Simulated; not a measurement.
# RbIn3Ga2Se8, r2SCAN: a self-consistent calculation at fixed positions

Program: an electronic-structure code (development build), plane waves with its own PAW datasets. The cell is a known structure type with other elements put in, at an estimated volume. It was generated, and needn't be a real material.

## Input

Lengths are in Å, energies in eV and positions fractional. Keys for the starting density, mixing and convergence are left out.

```yaml
crystal:
  lattice:
    - [4.095345, 7.093345, 0.0]
    - [-4.095345, 7.093345, 0.0]
    - [0.0, 0.0, 6.595985]
  atoms:
    - { symbol: Rb, position: [0.0, 0.0, 0.5] }
    - { symbol: In, position: [0.5, 0.5, 0.0] }
    - { symbol: In, position: [0.0, 0.5, 0.0] }
    - { symbol: In, position: [0.5, 0.0, 0.0] }
    - { symbol: Ga, position: [0.66667, 0.66666, 0.5976] }
    - { symbol: Ga, position: [0.33333, 0.33334, 0.4024] }
    - { symbol: Se, position: [0.66667, 0.66666, 0.2346] }
    - { symbol: Se, position: [0.33333, 0.33334, 0.7654] }
    - { symbol: Se, position: [0.82064, 0.35872, 0.7614] }
    - { symbol: Se, position: [0.82064, 0.82064, 0.7614] }
    - { symbol: Se, position: [0.35872, 0.82064, 0.7614] }
    - { symbol: Se, position: [0.17936, 0.64128, 0.2386] }
    - { symbol: Se, position: [0.64128, 0.17936, 0.2386] }
    - { symbol: Se, position: [0.17936, 0.17936, 0.2386] }
kpoints:
  mp_grid: { grid: [3, 3, 3], shift: [0.0, 0.0, 0.0] }
magnetization:
  spin_polarized: false
scf:
  occupations: { method: fermi_dirac }
  lower_state_search: "off"
hamiltonian:
  pseudopotentials: { kind: paw }
  xc: r2scan
basis:
  ecutwfc: 500
```

## Result

- Free energy: -71529.9223 eV per cell, -5109.2802 eV per atom (its zero depends on the PAW datasets)
- Energy extrapolated to zero smearing: -71529.9222 eV per cell
- Valence electrons: 202
- k-points at the start of the run: 7
- Spin: not polarised

Electrons near each atom are the smooth valence density's integral over a sphere (radii in Å: Rb 1.40, In 1.40, Ga 1.40, Se 1.40). The spheres may overlap, only waves up to 11 Å⁻¹ are summed, and the values aren't ionic charges.

| Atom | Electrons |
|---|---|
| Rb 1 | 7.57 |
| In 2 | 11.26 |
| In 3 | 11.26 |
| In 4 | 11.26 |
| Ga 5 | 12.14 |
| Ga 6 | 12.14 |
| Se 7 | 15.11 |
| Se 8 | 15.11 |
| Se 9 | 15.09 |
| Se 10 | 15.09 |
| Se 11 | 15.09 |
| Se 12 | 15.09 |
| Se 13 | 15.09 |
| Se 14 | 15.09 |

Long-wave Fourier components of the smooth valence density, as its integral over the cell times exp(-iG·r), in electrons:

| h k l | d, Å | Re | Im |
|---|---|---|---|
| 1 1 0 | 7.093 | -23.8 | 0.00 |
| 0 1 0 | 7.093 | -23.8 | 0.00 |
| 1 0 0 | 7.093 | -23.8 | 0.00 |
| 0 0 1 | 6.596 | 16.2 | 0.00 |
| 0 1 1 | 4.830 | -24.0 | 0.00 |
| 0 1 -1 | 4.830 | 6.99 | 0.00 |
| 1 0 1 | 4.830 | -24.0 | 0.00 |
| 1 0 -1 | 4.830 | 6.99 | 0.00 |
| 1 1 1 | 4.830 | 6.99 | 0.00 |
| 1 1 -1 | 4.830 | -24.0 | 0.00 |
| 1 2 0 | 4.095 | 18.5 | 0.00 |
| 2 1 0 | 4.095 | 18.5 | 0.00 |
| 1 -1 0 | 4.095 | 18.5 | 0.00 |
| 2 2 0 | 3.547 | -26.5 | 0.00 |

This state isn't known to be the ground state.
